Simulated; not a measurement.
# Si2Ir2Nd, PBE: a self-consistent calculation at fixed positions

Program: an electronic-structure code (development build), plane waves with its own PAW datasets. The cell is strained, with displaced atoms. It was generated, and needn't be a real material.

## Input

Lengths are in Å, energies in eV and positions fractional. Keys for the starting density, mixing and convergence are left out.

```yaml
crystal:
  lattice:
    - [-0.043837, 4.094986, -0.017114]
    - [4.056742, -0.043837, 0.022904]
    - [1.978098, 2.046761, -5.131678]
  atoms:
    - { symbol: Si, position: [0.377327, 0.361338, 0.245661] }
    - { symbol: Si, position: [0.624651, 0.626954, 0.75818] }
    - { symbol: Ir, position: [0.743476, 0.231861, 0.485103] }
    - { symbol: Ir, position: [0.230598, 0.761826, 0.50793] }
    - { symbol: Nd, position: [0.996517, 0.988313, 0.000736] }
kpoints:
  mp_grid: { grid: [5, 5, 4], shift: [0.0, 0.0, 0.5] }
magnetization:
  spin_polarized: true
scf:
  occupations: { method: gaussian, width: 0.157 }
hamiltonian:
  pseudopotentials: { kind: paw }
  xc: pbe
basis:
  ecutwfc: 420
```

## Result

- Free energy: -32478.0126 eV per cell, -6495.6025 eV per atom (its zero depends on the PAW datasets)
- Energy extrapolated to zero smearing: -32477.9958 eV per cell
- Valence electrons: 56
- k-points at the start of the run: 50
- Spin: collinear
- Total spin moment of the cell: about 3.4 μB

Electrons near each atom are the smooth valence density's integral over a sphere (radii in Å: Si 1.40, Ir 1.40, Nd 1.40). The spheres may overlap, only waves up to 11 Å⁻¹ are summed, and the values aren't ionic charges. The spin moments are the program's own, from other spheres that don't overlap.

| Atom | Electrons | Spin moment, μB |
|---|---|---|
| Si 1 | 4.03 | 0.00 |
| Si 2 | 3.94 | 0.00 |
| Ir 3 | 16.24 | 0.00 |
| Ir 4 | 16.25 | 0.00 |
| Nd 5 | 11.59 | 3.19 |

Long-wave Fourier components of the smooth valence density, as the integral over the cell of the density times exp(-iG·r), in electrons:

| h k l | d, Å | Re | Im |
|---|---|---|---|
| 0 0 1 | 5.134 | -17.3 | -0.67 |
| 1 0 1 | 3.814 | 6.59 | 0.28 |
| 1 0 0 | 3.792 | 6.86 | 0.28 |
| 0 1 0 | 3.787 | 8.28 | 0.58 |
| 0 1 1 | 3.758 | 1.64 | 0.35 |
| 1 -1 0 | 2.913 | -10.9 | -1.62 |
| 1 1 1 | 2.851 | -10.7 | -1.74 |
| 1 0 2 | 2.637 | 4.62 | -0.19 |
| 0 1 -1 | 2.630 | 6.05 | 0.48 |
| 1 0 -1 | 2.616 | 4.39 | 0.03 |
| 0 1 2 | 2.602 | 10.2 | 0.61 |
| 0 0 2 | 2.567 | 20.3 | 0.71 |
| 1 -1 1 | 2.549 | 21.5 | 1.11 |
| 1 -1 -1 | 2.519 | 21.1 | 0.41 |

This state isn't known to be the ground state. An open f shell has many self-consistent states, and a run often ends in a higher one.
